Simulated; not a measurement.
# Br4Si4Y3C3, PBE: a self-consistent calculation at fixed positions

Program: an electronic-structure code (development build), plane waves with its own PAW datasets. The cell is a known structure type with other elements put in, then strained and with its atoms displaced. It was generated, and needn't be a real material.

## Input

Lengths are in Å, energies in eV and positions fractional. Keys for the starting density, mixing and convergence are left out.

```yaml
crystal:
  lattice:
    - [0.000254, 4.381601, -0.004713]
    - [4.409044, 0.000254, -0.019375]
    - [2.274449, 2.207906, -15.61238]
  atoms:
    - { symbol: Br, position: [0.099328, 0.586783, 0.798391] }
    - { symbol: Br, position: [0.616085, 0.088086, 0.785413] }
    - { symbol: Br, position: [0.962052, 0.399997, 0.212457] }
    - { symbol: Br, position: [0.369568, 0.896682, 0.184548] }
    - { symbol: Si, position: [0.071427, 0.140197, 0.719454] }
    - { symbol: Si, position: [0.854792, 0.83996, 0.286602] }
    - { symbol: Si, position: [0.526814, 0.528239, 0.877756] }
    - { symbol: Si, position: [0.43049, 0.423765, 0.112552] }
    - { symbol: "Y", position: [0.012794, 0.02135, 0.002349] }
    - { symbol: C, position: [0.190421, 0.176465, 0.59064] }
    - { symbol: C, position: [0.784539, 0.822166, 0.409727] }
    - { symbol: C, position: [0.537444, 0.514281, 0.984343] }
    - { symbol: "Y", position: [0.256467, 0.305671, 0.399966] }
    - { symbol: "Y", position: [0.654527, 0.682843, 0.608443] }
kpoints:
  mp_grid: { grid: [4, 4, 2], shift: [0.5, 0.5, 0.0] }
magnetization:
  spin_polarized: false
scf:
  occupations: { method: fermi_dirac }
  lower_state_search: "off"
hamiltonian:
  pseudopotentials: { kind: paw }
  xc: pbe
basis:
  ecutwfc: 420
```

## Result

- Free energy: -25962.2587 eV per cell, -1854.4470 eV per atom (its zero depends on the PAW datasets)
- Energy extrapolated to zero smearing: -25962.1168 eV per cell
- Valence electrons: 89
- k-points at the start of the run: 16
- Spin: not polarised

Electrons near each atom are the smooth valence density's integral over a sphere (radii in Å: Br 1.40, Si 1.40, Y 1.40, C 1.06). The spheres may overlap, only waves up to 11 Å⁻¹ are summed, and the values aren't ionic charges.

| Atom | Electrons |
|---|---|
| Br 1 | 6.33 |
| Br 2 | 6.43 |
| Br 3 | 6.34 |
| Br 4 | 6.31 |
| Si 5 | 3.76 |
| Si 6 | 3.50 |
| Si 7 | 3.96 |
| Si 8 | 3.50 |
| Y 9 | 8.66 |
| C 10 | 3.35 |
| C 11 | 3.41 |
| C 12 | 3.78 |
| Y 13 | 8.55 |
| Y 14 | 8.56 |

Long-wave Fourier components of the smooth valence density, as its integral over the cell times exp(-iG·r), in electrons:

| h k l | d, Å | Re | Im |
|---|---|---|---|
| 0 0 1 | 15.600 | 2.89 | 1.15 |
| 0 0 2 | 7.800 | -4.16 | -0.71 |
| 0 0 3 | 5.200 | 2.84 | -1.86 |
| 0 1 1 | 4.371 | 0.02 | -0.83 |
| 0 1 0 | 4.360 | -0.22 | -1.31 |
| 1 0 1 | 4.340 | -3.00 | -3.99 |
| 1 0 0 | 4.338 | 2.39 | -2.49 |
| 0 1 2 | 4.072 | 6.58 | -2.90 |
| 0 1 -1 | 4.046 | 4.93 | 0.22 |
| 1 0 2 | 4.041 | 1.77 | 2.06 |
| 1 0 -1 | 4.035 | 7.27 | 2.65 |
| 0 0 4 | 3.900 | -1.02 | 1.78 |
| 0 1 3 | 3.616 | -3.33 | -3.83 |
| 1 0 3 | 3.590 | -1.98 | 1.54 |

This state isn't known to be the ground state.
